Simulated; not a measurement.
# Yb2Cu2Si2, a composed functional: a self-consistent calculation at fixed positions

Program: an electronic-structure code (development build), plane waves with its own PAW datasets. The cell is strained, with displaced atoms. It was generated, and needn't be a real material.

## Input

Lengths are in Å, energies in eV and positions fractional. Keys for the starting density, mixing and convergence are left out.

```yaml
crystal:
  lattice:
    - [2.066681, 3.460225, -0.010414]
    - [-2.033699, 3.441183, 0.007742]
    - [-0.031431, -0.002671, 6.90347]
  atoms:
    - { symbol: Yb, position: [0.029026, 0.010379, 0.947364] }
    - { symbol: Yb, position: [0.01746, 0.987488, 0.518563] }
    - { symbol: Cu, position: [0.300301, 0.364517, 0.241457] }
    - { symbol: Cu, position: [0.653155, 0.627978, 0.77127] }
    - { symbol: Si, position: [0.338298, 0.312538, 0.737974] }
    - { symbol: Si, position: [0.59007, 0.669233, 0.273314] }
kpoints:
  mp_grid: { grid: [5, 5, 3], shift: [0.0, 0.0, 0.0] }
magnetization:
  spin_polarized: false
scf:
  occupations: { method: tetrahedron }
  lower_state_search: standard
hamiltonian:
  pseudopotentials: { kind: paw }
  xc: { exchange: r2scan, correlation: pbe }
basis:
  ecutwfc: 500
```

## Result

- Free energy: -42147.5322 eV per cell, -7024.5887 eV per atom (its zero depends on the PAW datasets)
- Valence electrons: 94
- k-points at the start of the run: 38
- Spin: not polarised

Electrons near each atom are the smooth valence density's integral over a sphere (radii in Å: Yb 1.40, Cu 1.40, Si 1.40). The spheres may overlap, only waves up to 11 Å⁻¹ are summed, and the values aren't ionic charges.

| Atom | Electrons |
|---|---|
| Yb 1 | 22.33 |
| Yb 2 | 22.26 |
| Cu 3 | 18.88 |
| Cu 4 | 19.15 |
| Si 5 | 3.92 |
| Si 6 | 3.71 |

Long-wave Fourier components of the smooth valence density, as its integral over the cell times exp(-iG·r), in electrons:

| h k l | d, Å | Re | Im |
|---|---|---|---|
| 0 0 1 | 6.903 | 1.59 | 9.60 |
| 1 0 0 | 3.540 | 19.4 | -7.87 |
| 0 1 0 | 3.510 | 13.2 | -0.38 |
| 0 0 2 | 3.452 | -2.12 | 9.51 |
| 1 1 0 | 3.451 | 23.1 | -7.09 |
| 1 0 -1 | 3.160 | 21.2 | -4.16 |
| 1 0 1 | 3.139 | -25.4 | 3.73 |
| 0 1 1 | 3.138 | -21.8 | 5.52 |
| 0 1 -1 | 3.120 | 16.7 | -8.70 |
| 1 1 -1 | 3.087 | -28.3 | -15.7 |
| 1 1 1 | 3.086 | 24.3 | 6.72 |
| 1 0 -2 | 2.481 | 40.3 | -5.07 |
| 0 1 2 | 2.470 | 40.2 | 5.13 |
| 1 0 2 | 2.461 | 33.9 | 2.41 |

This state isn't known to be the ground state.
